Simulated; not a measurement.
# Ga5Fe15, PBE: a self-consistent calculation at fixed positions

Program: an electronic-structure code (development build), plane waves with its own PAW datasets. The cell is a slab in vacuum. It was generated, and needn't be a real material.

## Input

Lengths are in Å, energies in eV and positions fractional. Keys for the starting density, mixing and convergence are left out.

```yaml
crystal:
  lattice:
    - [3.579733, 0.0, 0.0]
    - [-0.116171, 3.545547, 0.0]
    - [0.0, 0.0, 28.231016]
  atoms:
    - { symbol: Ga, position: [0.039334, 0.941565, 0.09538] }
    - { symbol: Ga, position: [0.063298, 0.873969, 0.220077] }
    - { symbol: Ga, position: [0.099934, 0.814409, 0.34852] }
    - { symbol: Ga, position: [0.131275, 0.720654, 0.480578] }
    - { symbol: Ga, position: [0.16913, 0.669732, 0.605407] }
    - { symbol: Fe, position: [0.51838, 0.996868, 0.032627] }
    - { symbol: Fe, position: [0.525034, 0.91995, 0.160616] }
    - { symbol: Fe, position: [0.566911, 0.833488, 0.284934] }
    - { symbol: Fe, position: [0.599411, 0.759293, 0.416164] }
    - { symbol: Fe, position: [0.628024, 0.706514, 0.540868] }
    - { symbol: Fe, position: [0.523474, 0.437682, 0.094246] }
    - { symbol: Fe, position: [0.550295, 0.366015, 0.224004] }
    - { symbol: Fe, position: [0.590638, 0.317178, 0.350194] }
    - { symbol: Fe, position: [0.639616, 0.231155, 0.478389] }
    - { symbol: Fe, position: [0.648818, 0.192345, 0.606615] }
    - { symbol: Fe, position: [0.003458, 0.46529, 0.032445] }
    - { symbol: Fe, position: [0.040999, 0.420088, 0.158692] }
    - { symbol: Fe, position: [0.090592, 0.359773, 0.286939] }
    - { symbol: Fe, position: [0.10701, 0.296429, 0.414441] }
    - { symbol: Fe, position: [0.135213, 0.226915, 0.542978] }
kpoints:
  mp_grid: { grid: [5, 5, 1], shift: [0.5, 0.0, 0.0] }
magnetization:
  spin_polarized: false
scf:
  occupations: { method: fermi_dirac }
  lower_state_search: "off"
hamiltonian:
  pseudopotentials: { kind: paw }
  xc: pbe
basis:
  ecutwfc: 420
```

## Result

- Free energy: -86113.9957 eV per cell, -4305.6998 eV per atom (its zero depends on the PAW datasets)
- Energy extrapolated to zero smearing: -86113.1442 eV per cell
- Valence electrons: 305
- k-points at the start of the run: 13
- Spin: not polarised

Electrons near each atom are the smooth valence density's integral over a sphere (radii in Å: Ga 1.40, Fe 1.40). The spheres may overlap, only waves up to 11 Å⁻¹ are summed, and the values aren't ionic charges.

| Atom | Electrons |
|---|---|
| Ga 1 | 12.69 |
| Ga 2 | 12.75 |
| Ga 3 | 12.68 |
| Ga 4 | 12.75 |
| Ga 5 | 12.37 |
| Fe 6 | 15.74 |
| Fe 7 | 16.15 |
| Fe 8 | 16.15 |
| Fe 9 | 16.08 |
| Fe 10 | 16.14 |
| Fe 11 | 16.15 |
| Fe 12 | 16.17 |
| Fe 13 | 16.08 |
| Fe 14 | 16.15 |
| Fe 15 | 15.68 |
| Fe 16 | 15.72 |
| Fe 17 | 16.14 |
| Fe 18 | 16.15 |
| Fe 19 | 16.07 |
| Fe 20 | 16.14 |

Long-wave Fourier components of the smooth valence density, as its integral over the cell times exp(-iG·r), in electrons:

| h k l | d, Å | Re | Im |
|---|---|---|---|
| 0 0 1 | 28.231 | -56.3 | -126 |
| 0 0 2 | 14.116 | 38.7 | -45.1 |
| 0 0 3 | 9.410 | -14.4 | -3.35 |
| 0 0 4 | 7.058 | -2.40 | -39.4 |
| 0 0 5 | 5.646 | 14.4 | -10.3 |
| 0 0 6 | 4.705 | -11.1 | -9.96 |
| 0 0 7 | 4.033 | 8.45 | -25.9 |
| 1 0 0 | 3.578 | -13.8 | 1.51 |
| 1 0 1 | 3.549 | 0.68 | 3.26 |
| 1 0 -1 | 3.549 | 5.70 | -9.06 |
| 0 1 0 | 3.546 | -11.5 | -12.6 |
| 0 0 8 | 3.529 | -0.02 | -14.3 |
| 0 1 1 | 3.518 | 1.79 | 8.31 |
| 0 1 -1 | 3.518 | 6.28 | -3.67 |

This state isn't known to be the ground state.
